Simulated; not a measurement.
# Tb2Sb2, PBE: a self-consistent calculation at fixed positions

Program: an electronic-structure code (development build), plane waves with its own PAW datasets. The cell is a known structure type with other elements put in, at an estimated volume. It was generated, and needn't be a real material.

## Input

Lengths are in Å, energies in eV and positions fractional. Keys for the starting density, mixing and convergence are left out.

```yaml
crystal:
  lattice:
    - [6.31078218, 3.15539109, 3.15539109]
    - [3.15539109, 6.31078218, 3.15539109]
    - [3.15539109, 3.15539109, 6.31078218]
  atoms:
    - { symbol: Tb, position: [0.0, 0.0, 0.0], spin: 6.0 }
    - { symbol: Tb, position: [0.5, 0.5, 0.5], spin: -6.0 }
    - { symbol: Sb, position: [0.25, 0.25, 0.25] }
    - { symbol: Sb, position: [0.75, 0.75, 0.75] }
kpoints:
  mp_grid: { grid: [5, 5, 5], shift: [0.5, 0.5, 0.5] }
magnetization:
  spin_polarized: true
scf:
  occupations: { method: gaussian, width: 0.0557 }
hamiltonian:
  pseudopotentials: { kind: paw }
  xc: pbe
basis:
  ecutwfc: 420
```

## Result

- Free energy: -32860.9336 eV per cell, -8215.2334 eV per atom (its zero depends on the PAW datasets)
- Energy extrapolated to zero smearing: -32860.9335 eV per cell
- Valence electrons: 68
- k-points at the start of the run: 19
- Spin: collinear
- Total spin moment of the cell: about 0.0 μB

Electrons near each atom are the smooth valence density's integral over a sphere (radii in Å: Tb 1.40, Sb 1.40). The spheres may overlap, only waves up to 11 Å⁻¹ are summed, and the values aren't ionic charges. The spin moments are the program's own, from other spheres that don't overlap.

| Atom | Electrons | Spin moment, μB |
|---|---|---|
| Tb 1 | 16.68 | 5.84 |
| Tb 2 | 16.68 | -5.84 |
| Sb 3 | 13.28 | 0.00 |
| Sb 4 | 13.28 | 0.00 |

Long-wave Fourier components of the smooth valence density, as its integral over the cell times exp(-iG·r), in electrons:

| h k l | d, Å | Re | Im |
|---|---|---|---|
| 0 1 1 | 3.643 | 5.53 | 0.00 |
| 1 1 0 | 3.643 | 5.53 | 0.00 |
| 2 2 2 | 3.643 | 5.54 | 0.00 |
| 1 0 1 | 3.643 | 5.53 | 0.00 |
| 1 2 1 | 3.155 | 42.4 | 0.00 |
| 1 1 2 | 3.155 | 42.4 | 0.00 |
| 2 1 1 | 3.155 | 42.4 | 0.00 |
| 1 0 -1 | 2.231 | 30.7 | 0.00 |
| 0 1 -1 | 2.231 | 30.7 | 0.00 |
| 1 -1 0 | 2.231 | 30.7 | 0.00 |
| 2 3 3 | 2.231 | 30.7 | 0.00 |
| 3 3 2 | 2.231 | 30.7 | 0.00 |
| 3 2 3 | 2.231 | 30.7 | 0.00 |
| 1 3 2 | 1.903 | 3.48 | 0.00 |

This state isn't known to be the ground state. An open f shell has many self-consistent states, and a run often ends in a higher one.
